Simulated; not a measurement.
# BSc2Si2, r2SCAN: a self-consistent calculation at fixed positions

Program: an electronic-structure code (development build), plane waves with its own PAW datasets. The cell is a known structure type with other elements put in, at an estimated volume, with no exact symmetry. It was generated, and needn't be a real material.

## Input

Lengths are in Å, energies in eV and positions fractional. Keys for the starting density, mixing and convergence are left out.

```yaml
crystal:
  lattice:
    - [-0.01159825, 3.68016515, -0.01722011]
    - [3.66752519, -0.01159825, -0.0211808]
    - [1.86195154, 1.86191669, -5.84988664]
  atoms:
    - { symbol: B, position: [0.984635, 0.016092, 0.001733] }
    - { symbol: Sc, position: [0.344726, 0.369283, 0.303775] }
    - { symbol: Sc, position: [0.671152, 0.66521, 0.697884] }
    - { symbol: Si, position: [0.164024, 0.152938, 0.707897] }
    - { symbol: Si, position: [0.866032, 0.854745, 0.260942] }
kpoints:
  mp_grid: { grid: [5, 5, 3], shift: [0.5, 0.0, 0.5] }
magnetization:
  spin_polarized: false
scf:
  occupations: { method: fermi_dirac }
  lower_state_search: "off"
hamiltonian:
  pseudopotentials: { kind: paw }
  xc: r2scan
basis:
  ecutwfc: 500
```

## Result

- Free energy: -5713.1583 eV per cell, -1142.6317 eV per atom (its zero depends on the PAW datasets)
- Energy extrapolated to zero smearing: -5713.1334 eV per cell
- Valence electrons: 33
- k-points at the start of the run: 38
- Spin: not polarised

Electrons near each atom are the smooth valence density's integral over a sphere (radii in Å: B 1.15, Sc 1.40, Si 1.40). The spheres may overlap, only waves up to 11 Å⁻¹ are summed, and the values aren't ionic charges.

| Atom | Electrons |
|---|---|
| B 1 | 3.48 |
| Sc 2 | 9.83 |
| Sc 3 | 9.73 |
| Si 4 | 4.21 |
| Si 5 | 4.44 |

Long-wave Fourier components of the smooth valence density, as its integral over the cell times exp(-iG·r), in electrons:

| h k l | d, Å | Re | Im |
|---|---|---|---|
| 0 0 1 | 5.830 | -4.61 | -0.10 |
| 1 0 1 | 3.519 | -4.87 | 0.68 |
| 0 1 1 | 3.510 | -3.73 | 0.89 |
| 1 0 0 | 3.500 | -3.50 | 0.35 |
| 0 1 0 | 3.487 | -4.60 | 0.69 |
| 0 0 2 | 2.915 | -10.2 | -0.42 |
| 1 0 2 | 2.685 | 10.7 | -0.75 |
| 0 1 2 | 2.683 | 11.0 | -1.75 |
| 1 0 -1 | 2.660 | 11.0 | -0.06 |
| 0 1 -1 | 2.652 | 10.7 | -1.02 |
| 1 -1 0 | 2.606 | 13.5 | 0.76 |
| 1 1 1 | 2.589 | 13.3 | -1.81 |
| 1 -1 -1 | 2.381 | -3.40 | -0.02 |
| 1 1 2 | 2.380 | -1.86 | 0.39 |

This state isn't known to be the ground state.
